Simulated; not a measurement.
# CePb3, PBE: a self-consistent calculation at fixed positions

Program: an electronic-structure code (development build), plane waves with its own PAW datasets. The cell is disordered. It was generated, and needn't be a real material.

## Input

Lengths are in Å, energies in eV and positions fractional. Keys for the starting density, mixing and convergence are left out.

```yaml
crystal:
  lattice:
    - [3.98653, 0.997662, -0.05837]
    - [-0.437117, 5.26289, -1.22826]
    - [-1.786833, -0.20247, 5.812116]
  atoms:
    - { symbol: Ce, position: [0.108045, 0.686994, 0.67831] }
    - { symbol: Pb, position: [0.711709, 0.441334, 0.114358] }
    - { symbol: Pb, position: [0.628389, 0.202741, 0.523437] }
    - { symbol: Pb, position: [0.039425, 0.928397, 0.208462] }
kpoints:
  mp_grid: { grid: [5, 4, 3], shift: [0.0, 0.0, 0.5] }
magnetization:
  spin_polarized: false
scf:
  occupations: { method: fermi_dirac }
  lower_state_search: "off"
hamiltonian:
  pseudopotentials: { kind: paw }
  xc: pbe
basis:
  ecutwfc: 420
```

## Result

- Free energy: -42294.5137 eV per cell, -10573.6284 eV per atom (its zero depends on the PAW datasets)
- Energy extrapolated to zero smearing: -42294.3527 eV per cell
- Valence electrons: 54
- k-points at the start of the run: 31
- Spin: not polarised

Electrons near each atom are the smooth valence density's integral over a sphere (radii in Å: Ce 1.40, Pb 1.40). The spheres may overlap, only waves up to 11 Å⁻¹ are summed, and the values aren't ionic charges.

| Atom | Electrons |
|---|---|
| Ce 1 | 9.33 |
| Pb 2 | 12.07 |
| Pb 3 | 12.16 |
| Pb 4 | 12.17 |

Long-wave Fourier components of the smooth valence density, as its integral over the cell times exp(-iG·r), in electrons:

| h k l | d, Å | Re | Im |
|---|---|---|---|
| 0 0 1 | 5.689 | -3.64 | -8.99 |
| 0 1 0 | 5.257 | -0.38 | -2.04 |
| 0 1 -1 | 4.281 | -3.73 | 9.61 |
| 1 0 0 | 3.893 | 5.46 | 9.52 |
| 1 0 -1 | 3.740 | -1.39 | 4.95 |
| 0 1 1 | 3.545 | -7.58 | 0.63 |
| 1 1 -1 | 3.420 | 9.87 | -5.25 |
| 1 1 0 | 3.288 | 18.2 | 7.22 |
| 1 -1 0 | 2.990 | -5.76 | -17.7 |
| 1 0 1 | 2.860 | 8.32 | -2.60 |
| 0 0 2 | 2.844 | -0.85 | -15.7 |
| 1 -1 -1 | 2.775 | 14.9 | 6.14 |
| 0 1 -2 | 2.724 | -3.15 | -14.9 |
| 1 0 -2 | 2.684 | -17.0 | 10.8 |

This state isn't known to be the ground state.
